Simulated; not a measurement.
# Ni2Sn2, BLYP: a self-consistent calculation at fixed positions

Program: an electronic-structure code (development build), plane waves with its own PAW datasets. The cell is a known structure type with other elements put in, at an estimated volume. It was generated, and needn't be a real material.

## Input

Lengths are in Å, energies in eV and positions fractional. Keys for the starting density, mixing and convergence are left out.

```yaml
crystal:
  lattice:
    - [4.394606, 0.0, 0.0]
    - [0.0, 4.394606, 0.0]
    - [0.0, 0.0, 3.761033]
  atoms:
    - { symbol: Ni, position: [0.5, 0.5, 0.0] }
    - { symbol: Sn, position: [0.0, 0.5, 0.5] }
    - { symbol: Sn, position: [0.5, 0.0, 0.5] }
    - { symbol: Ni, position: [0.0, 0.0, 0.0] }
kpoints:
  mp_grid: { grid: [4, 4, 5], shift: [0.5, 0.5, 0.0] }
magnetization:
  spin_polarized: false
scf:
  occupations: { method: fermi_dirac, width: 0.0947 }
  lower_state_search: "off"
hamiltonian:
  pseudopotentials: { kind: paw }
  xc: blyp
basis:
  ecutwfc: 420
```

## Result

- Free energy: -23776.8351 eV per cell, -5944.2088 eV per atom (its zero depends on the PAW datasets)
- Energy extrapolated to zero smearing: -23776.7750 eV per cell
- Valence electrons: 64
- k-points at the start of the run: 9
- Spin: not polarised

Electrons near each atom are the smooth valence density's integral over a sphere (radii in Å: Ni 1.38, Sn 1.40). The spheres may overlap, only waves up to 11 Å⁻¹ are summed, and the values aren't ionic charges.

| Atom | Electrons |
|---|---|
| Ni 1 | 17.43 |
| Sn 2 | 12.20 |
| Sn 3 | 12.20 |
| Ni 4 | 17.43 |

Long-wave Fourier components of the smooth valence density, as its integral over the cell times exp(-iG·r), in electrons:

| h k l | d, Å | Re | Im |
|---|---|---|---|
| 0 0 1 | 3.761 | 10.7 | 0.00 |
| 1 1 0 | 3.107 | 11.0 | 0.00 |
| 1 -1 0 | 3.107 | 11.0 | 0.00 |
| 1 1 1 | 2.396 | 37.0 | 0.00 |
| 1 1 -1 | 2.396 | 37.0 | 0.00 |
| 1 -1 1 | 2.396 | 37.0 | 0.00 |
| 1 -1 -1 | 2.396 | 37.0 | 0.00 |
| 0 2 0 | 2.197 | 34.4 | 0.00 |
| 2 0 0 | 2.197 | 34.4 | 0.00 |
| 0 2 1 | 1.897 | 10.4 | 0.00 |
| 0 2 -1 | 1.897 | 10.4 | 0.00 |
| 2 0 1 | 1.897 | 10.4 | 0.00 |
| 2 0 -1 | 1.897 | 10.4 | 0.00 |
| 0 0 2 | 1.881 | 29.5 | 0.00 |

This state isn't known to be the ground state.
